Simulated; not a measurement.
# F6MgSn, PBE0: a self-consistent calculation at fixed positions

Program: an electronic-structure code (development build), plane waves with its own PAW datasets. The cell is a known structure type with other elements put in, then strained and with its atoms displaced. It was generated, and needn't be a real material.

## Input

Lengths are in Å, energies in eV and positions fractional. Keys for the starting density, mixing and convergence are left out.

```yaml
crystal:
  lattice:
    - [5.391253, 0.013945, 0.011549]
    - [-2.68355, 4.474228, 0.014623]
    - [-2.681328, 1.507711, 4.585102]
  atoms:
    - { symbol: F, position: [0.401793, 0.986276, 0.23799] }
    - { symbol: F, position: [0.994623, 0.197929, 0.231163] }
    - { symbol: F, position: [0.800479, 0.584688, 0.23238] }
    - { symbol: F, position: [0.58455, 0.018313, 0.766502] }
    - { symbol: F, position: [0.9858, 0.804016, 0.746891] }
    - { symbol: F, position: [0.171414, 0.409678, 0.748913] }
    - { symbol: Mg, position: [0.50695, 0.503786, 0.500709] }
    - { symbol: Sn, position: [0.000742, 0.99417, 0.012456] }
kpoints:
  mp_grid: { grid: [3, 3, 2], shift: [0, 0, 0] }
magnetization:
  spin_polarized: false
scf:
  occupations: { method: gaussian, width: 0.171 }
hamiltonian:
  pseudopotentials: { kind: paw }
  xc: pbe0
basis:
  ecutwfc: 420
```

## Result

The hybrid ran on the mesh above. Its free energy and density were then corrected to a 4×4×4 mesh, by adding the change that a PBE run showed between the two meshes.

- Free energy: -12805.1766 eV per cell, -1600.6471 eV per atom (its zero depends on the PAW datasets)
- Valence electrons: 66
- k-points at the start of the run: 10
- Spin: not polarised

Electrons near each atom are the smooth valence density's integral over a sphere (radii in Å: F 0.96, Mg 1.40, Sn 1.40). The spheres may overlap, only waves up to 11 Å⁻¹ are summed, and the values aren't ionic charges.

| Atom | Electrons |
|---|---|
| F 1 | 6.77 |
| F 2 | 6.75 |
| F 3 | 6.78 |
| F 4 | 6.74 |
| F 5 | 6.72 |
| F 6 | 6.76 |
| Mg 7 | 8.37 |
| Sn 8 | 12.96 |

Long-wave Fourier components of the smooth valence density, as its integral over the cell times exp(-iG·r), in electrons:

| h k l | d, Å | Re | Im |
|---|---|---|---|
| 0 0 1 | 4.584 | 4.79 | -0.62 |
| 1 0 0 | 4.400 | 9.35 | 1.08 |
| 1 -1 -1 | 4.371 | 7.98 | 1.02 |
| 0 1 0 | 4.249 | 8.13 | 0.14 |
| 1 -1 0 | 3.827 | 12.1 | -0.73 |
| 1 0 -1 | 3.826 | 12.5 | 0.38 |
| 0 1 1 | 3.770 | 13.6 | -0.94 |
| 1 0 1 | 2.772 | 17.8 | 0.31 |
| 1 -1 -2 | 2.757 | 19.1 | 2.02 |
| 0 1 -1 | 2.716 | 18.0 | 0.23 |
| 2 -1 -1 | 2.696 | -0.66 | -1.40 |
| 1 1 0 | 2.619 | 0.58 | -1.17 |
| 1 -2 -1 | 2.607 | 1.57 | 0.31 |
| 1 -1 1 | 2.361 | -5.24 | -0.82 |

This state isn't known to be the ground state.
